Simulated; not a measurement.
# O7Zn2V2, r2SCAN: a self-consistent calculation at fixed positions

Program: an electronic-structure code (development build), plane waves with its own PAW datasets. The cell is strained, with displaced atoms. It was generated, and needn't be a real material.

## Input

Lengths are in Å, energies in eV and positions fractional. Keys for the starting density, mixing and convergence are left out.

```yaml
crystal:
  lattice:
    - [3.58943684, 4.29545346, 0.11453216]
    - [3.44362448, -4.1756784, 0.03717055]
    - [1.49619492, -0.01654478, -4.84470568]
  atoms:
    - { symbol: O, position: [0.40699701, 0.41497867, 0.78514853], spin: 0.0 }
    - { symbol: O, position: [0.58906337, 0.59247621, 0.21565015], spin: 0.0 }
    - { symbol: O, position: [0.36012916, 0.05276625, 0.29036974], spin: 0.0 }
    - { symbol: O, position: [0.93771436, 0.62280782, 0.71460447], spin: 0.0 }
    - { symbol: O, position: [0.63518037, 0.94376052, 0.70429503], spin: 0.0 }
    - { symbol: O, position: [0.06195845, 0.37403222, 0.28897287], spin: 0.0 }
    - { symbol: Zn, position: [0.31072437, 0.68521258, 0.49873289], spin: 0.0 }
    - { symbol: Zn, position: [0.67148058, 0.3126365, 0.50650159], spin: 0.0 }
    - { symbol: V, position: [0.21839182, 0.21825881, 0.07871326], spin: 2.0 }
    - { symbol: V, position: [0.78545338, 0.77290848, 0.90867321], spin: 2.0 }
    - { symbol: O, position: [0.99934165, 0.99549011, 0.00964451], spin: 0.0 }
kpoints:
  mp_grid: { grid: [4, 4, 4], shift: [0.0, 0.0, 0.0] }
magnetization:
  spin_polarized: true
scf:
  occupations: { method: tetrahedron }
hamiltonian:
  pseudopotentials: { kind: paw }
  xc: r2scan
basis:
  ecutwfc: 500
```

## Result

- Free energy: -16471.0545 eV per cell, -1497.3686 eV per atom (its zero depends on the PAW datasets)
- Valence electrons: 92
- k-points at the start of the run: 36
- Spin: collinear, with every site's spin moment under 0.01 μB

Electrons near each atom are the smooth valence density's integral over a sphere (radii in Å: O 0.95, Zn 1.40, V 1.40). The spheres may overlap, only waves up to 11 Å⁻¹ are summed, and the values aren't ionic charges.

| Atom | Electrons |
|---|---|
| O 1 | 5.78 |
| O 2 | 5.74 |
| O 3 | 5.77 |
| O 4 | 5.80 |
| O 5 | 5.74 |
| O 6 | 5.70 |
| Zn 7 | 11.17 |
| Zn 8 | 11.14 |
| V 9 | 14.99 |
| V 10 | 14.89 |
| O 11 | 5.87 |

Long-wave Fourier components of the smooth valence density, as the integral over the cell of the density times exp(-iG·r), in electrons:

| h k l | d, Å | Re | Im |
|---|---|---|---|
| 1 0 0 | 5.383 | -4.99 | -0.73 |
| 0 1 0 | 5.189 | -5.63 | 0.44 |
| 0 0 1 | 4.875 | 0.13 | 0.62 |
| 1 -1 0 | 4.233 | 14.7 | -1.09 |
| 1 0 1 | 4.058 | -1.66 | -0.28 |
| 0 1 1 | 4.025 | -1.76 | -0.92 |
| 1 1 0 | 3.381 | -7.03 | 0.65 |
| 1 0 -1 | 3.289 | 27.5 | 0.18 |
| 1 -1 -1 | 3.224 | 34.0 | -0.29 |
| 1 1 1 | 3.223 | -40.7 | -1.86 |
| 0 1 -1 | 3.216 | 24.1 | 0.74 |
| 1 -1 1 | 3.170 | 34.7 | -0.28 |
| 2 0 0 | 2.692 | -11.6 | -0.71 |
| 2 -1 0 | 2.640 | 11.8 | 0.89 |

This state isn't known to be the ground state.
